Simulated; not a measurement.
# Cd2Er4S8, PBE: a self-consistent calculation at fixed positions

Program: an electronic-structure code (development build), plane waves with its own PAW datasets. The cell is strained, with displaced atoms. It was generated, and needn't be a real material.

## Input

Lengths are in Å, energies in eV and positions fractional. Keys for the starting density, mixing and convergence are left out.

```yaml
crystal:
  lattice:
    - [0.19499, 5.523277, 5.810789]
    - [5.794793, 0.002026, 6.003754]
    - [5.522758, 5.444205, 0.274062]
  atoms:
    - { symbol: Cd, position: [0.136017, 0.141803, 0.094104] }
    - { symbol: Cd, position: [0.879318, 0.884598, 0.872581] }
    - { symbol: Er, position: [0.479631, 0.507668, 0.498612] }
    - { symbol: Er, position: [0.989925, 0.503499, 0.495892] }
    - { symbol: Er, position: [0.478603, 0.483242, 0.00791] }
    - { symbol: Er, position: [0.487781, 0.016709, 0.49172] }
    - { symbol: S, position: [0.237897, 0.25746, 0.296883] }
    - { symbol: S, position: [0.246827, 0.749229, 0.753372] }
    - { symbol: S, position: [0.270342, 0.249047, 0.714661] }
    - { symbol: S, position: [0.73387, 0.28107, 0.738287] }
    - { symbol: S, position: [0.720662, 0.258656, 0.260186] }
    - { symbol: S, position: [0.750587, 0.752815, 0.741043] }
    - { symbol: S, position: [0.270326, 0.725647, 0.238269] }
    - { symbol: S, position: [0.731249, 0.754167, 0.262718] }
kpoints:
  mp_grid: { grid: [3, 3, 3], shift: [0.0, 0.5, 0.5] }
magnetization:
  spin_polarized: false
scf:
  occupations: { method: fermi_dirac }
  lower_state_search: "off"
hamiltonian:
  pseudopotentials: { kind: paw }
  xc: pbe
basis:
  ecutwfc: 420
```

## Result

- Free energy: -72088.5633 eV per cell, -5149.1831 eV per atom (its zero depends on the PAW datasets)
- Energy extrapolated to zero smearing: -72087.4533 eV per cell
- Valence electrons: 176
- k-points at the start of the run: 14
- Spin: not polarised

Electrons near each atom are the smooth valence density's integral over a sphere (radii in Å: Cd 1.40, Er 1.40, S 1.32). The spheres may overlap, only waves up to 11 Å⁻¹ are summed, and the values aren't ionic charges.

| Atom | Electrons |
|---|---|
| Cd 1 | 18.64 |
| Cd 2 | 18.81 |
| Er 3 | 19.98 |
| Er 4 | 20.02 |
| Er 5 | 20.01 |
| Er 6 | 20.06 |
| S 7 | 5.49 |
| S 8 | 5.43 |
| S 9 | 5.48 |
| S 10 | 5.38 |
| S 11 | 5.34 |
| S 12 | 5.25 |
| S 13 | 5.34 |
| S 14 | 5.38 |

Long-wave Fourier components of the smooth valence density, as its integral over the cell times exp(-iG·r), in electrons:

| h k l | d, Å | Re | Im |
|---|---|---|---|
| 0 1 0 | 6.637 | -16.5 | -4.71 |
| 1 1 1 | 6.637 | 17.6 | 4.27 |
| 1 0 0 | 6.350 | -16.7 | -6.54 |
| 0 0 1 | 6.229 | -15.1 | 0.33 |
| 1 1 0 | 5.755 | -2.09 | 6.58 |
| 0 1 1 | 5.547 | 2.35 | 2.55 |
| 1 0 1 | 5.482 | 2.32 | 3.31 |
| 1 2 1 | 4.169 | -31.3 | -4.53 |
| 2 1 1 | 4.000 | -30.8 | 0.90 |
| 0 1 -1 | 3.939 | 30.7 | -5.35 |
| 1 -1 0 | 3.928 | 31.3 | -0.44 |
| 1 1 2 | 3.870 | -31.3 | -2.79 |
| 1 0 -1 | 3.839 | 30.3 | -5.98 |
| 2 2 1 | 3.535 | -52.7 | 5.80 |

This state isn't known to be the ground state.
